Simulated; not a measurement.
# I2NC5H3, r2SCAN: a self-consistent calculation at fixed positions

Program: an electronic-structure code (development build), plane waves with its own PAW datasets. The cell comes from a database entry, at a slightly scaled volume.

## Input

Lengths are in Å, energies in eV and positions fractional. Keys for the starting density, mixing and convergence are left out.

```yaml
crystal:
  lattice:
    - [-3.428528, 0.0, 3.122153]
    - [3.428528, 0.0, 3.122153]
    - [0.0, 8.57195, 3.122153]
  atoms:
    - { symbol: I, position: [0.02609, 0.02609, 0.65822] }
    - { symbol: I, position: [0.68431, 0.68431, 0.34178] }
    - { symbol: "N", position: [0.7865, 0.7865, 0.0] }
    - { symbol: C, position: [0.7396, 0.7396, 0.8684] }
    - { symbol: C, position: [0.608, 0.608, 0.1316] }
    - { symbol: C, position: [0.5213, 0.5213, 0.858] }
    - { symbol: C, position: [0.3793, 0.3793, 0.142] }
    - { symbol: H, position: [0.493913, 0.493913, 0.747531] }
    - { symbol: H, position: [0.241444, 0.241444, 0.252469] }
    - { symbol: C, position: [0.342, 0.342, 0.0] }
    - { symbol: H, position: [0.169305, 0.169305, 0.0] }
kpoints:
  mp_grid: { grid: [4, 4, 2], shift: [0.5, 0.5, 0.5] }
magnetization:
  spin_polarized: false
scf:
  occupations: { method: fermi_dirac, width: 0.016 }
  lower_state_search: "off"
hamiltonian:
  pseudopotentials: { kind: paw }
  xc: r2scan
basis:
  ecutwfc: 500
```

## Result

- Free energy: -16745.4387 eV per cell, -1522.3126 eV per atom (its zero depends on the PAW datasets)
- Energy extrapolated to zero smearing: -16745.4387 eV per cell
- Valence electrons: 62
- k-points at the start of the run: 10
- Spin: not polarised

Electrons near each atom are the smooth valence density's integral over a sphere (radii in Å: I 1.40, N 1.02, C 1.06, H 0.66). The spheres may overlap, only waves up to 11 Å⁻¹ are summed, and the values aren't ionic charges.

| Atom | Electrons |
|---|---|
| I 1 | 15.13 |
| I 2 | 15.13 |
| N 3 | 5.53 |
| C 4 | 4.63 |
| C 5 | 4.63 |
| C 6 | 4.71 |
| C 7 | 4.71 |
| H 8 | 0.88 |
| H 9 | 0.88 |
| C 10 | 4.69 |
| H 11 | 0.88 |

Long-wave Fourier components of the smooth valence density, as its integral over the cell times exp(-iG·r), in electrons:

| h k l | d, Å | Re | Im |
|---|---|---|---|
| 0 0 1 | 8.572 | 1.89 | 0.00 |
| 0 1 0 | 4.458 | -1.25 | 12.9 |
| 0 1 1 | 4.458 | -1.25 | 12.9 |
| 1 0 0 | 4.458 | -1.25 | 12.9 |
| 1 0 1 | 4.458 | -1.25 | 12.9 |
| 0 0 2 | 4.286 | -5.85 | 0.00 |
| 0 1 2 | 3.591 | -15.7 | -15.6 |
| 0 1 -1 | 3.591 | -15.7 | -15.6 |
| 1 0 2 | 3.591 | -15.7 | -15.6 |
| 1 0 -1 | 3.591 | -15.7 | -15.6 |
| 1 -1 0 | 3.429 | 40.8 | 0.00 |
| 1 -1 1 | 3.183 | 1.50 | 0.00 |
| 1 -1 -1 | 3.183 | 1.50 | 0.00 |
| 1 1 1 | 3.122 | -8.29 | 23.7 |

This state isn't known to be the ground state.
